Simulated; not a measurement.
# Se2Ti2, PBE with spin-orbit coupling: a self-consistent calculation at fixed positions

Program: an electronic-structure code (development build), plane waves with its own PAW datasets. The cell is a known structure type with other elements put in, at an estimated volume. It was generated, and needn't be a real material.

## Input

Lengths are in Å, energies in eV and positions fractional. Keys for the starting density, mixing and convergence are left out.

```yaml
crystal:
  lattice:
    - [1.859559, 3.220849, 0.0]
    - [-1.859559, 3.220849, 0.0]
    - [0.0, 0.0, 5.34238]
  atoms:
    - { symbol: Se, position: [0.3333, 0.3334, 0.25] }
    - { symbol: Se, position: [0.6666, 0.6667, 0.75] }
    - { symbol: Ti, position: [0.0, 0.0, 0.0], spin: 1, spin_axis: [0.0, 0.0, 1.0] }
    - { symbol: Ti, position: [0.0, 0.0, 0.5], spin: 1, spin_axis: [0.0, 0.0, 1.0] }
kpoints:
  mp_grid: { grid: [6, 6, 4], shift: [0.0, 0.0, 0.5] }
magnetization:
  noncollinear: true
  spin_orbit: true
scf:
  occupations: { method: fermi_dirac }
hamiltonian:
  pseudopotentials: { kind: paw_fr }
  xc: pbe
basis:
  ecutwfc: 420
```

## Result

- Free energy: -15941.2212 eV per cell, -3985.3053 eV per atom (its zero depends on the PAW datasets)
- Energy extrapolated to zero smearing: -15941.1464 eV per cell
- Valence electrons: 56
- k-points at the start of the run: 42
- Spin: spinor wavefunctions, with every site's spin moment under 0.01 μB

Electrons near each atom are the smooth valence density's integral over a sphere (radii in Å: Se 1.40, Ti 1.40). The spheres may overlap, only waves up to 11 Å⁻¹ are summed, and the values aren't ionic charges.

| Atom | Electrons |
|---|---|
| Se 1 | 15.49 |
| Se 2 | 15.49 |
| Ti 3 | 11.33 |
| Ti 4 | 11.33 |

Long-wave Fourier components of the smooth valence density, as its integral over the cell times exp(-iG·r), in electrons:

| h k l | d, Å | Re | Im |
|---|---|---|---|
| 0 1 0 | 3.221 | 4.20 | 0.00 |
| 1 0 0 | 3.221 | 4.20 | 0.00 |
| 1 1 0 | 3.221 | 4.20 | 0.00 |
| 0 1 1 | 2.758 | -17.8 | 0.01 |
| 0 1 -1 | 2.758 | 17.8 | -0.01 |
| 1 0 1 | 2.758 | -17.8 | -0.01 |
| 1 0 -1 | 2.758 | 17.8 | 0.01 |
| 1 1 1 | 2.758 | 17.8 | 0.00 |
| 1 1 -1 | 2.758 | -17.8 | 0.00 |
| 0 0 2 | 2.671 | -7.02 | 0.00 |
| 0 1 2 | 2.056 | 17.9 | 0.00 |
| 0 1 -2 | 2.056 | 17.9 | 0.00 |
| 1 0 2 | 2.056 | 17.9 | 0.00 |
| 1 0 -2 | 2.056 | 17.9 | 0.00 |

This state isn't known to be the ground state.
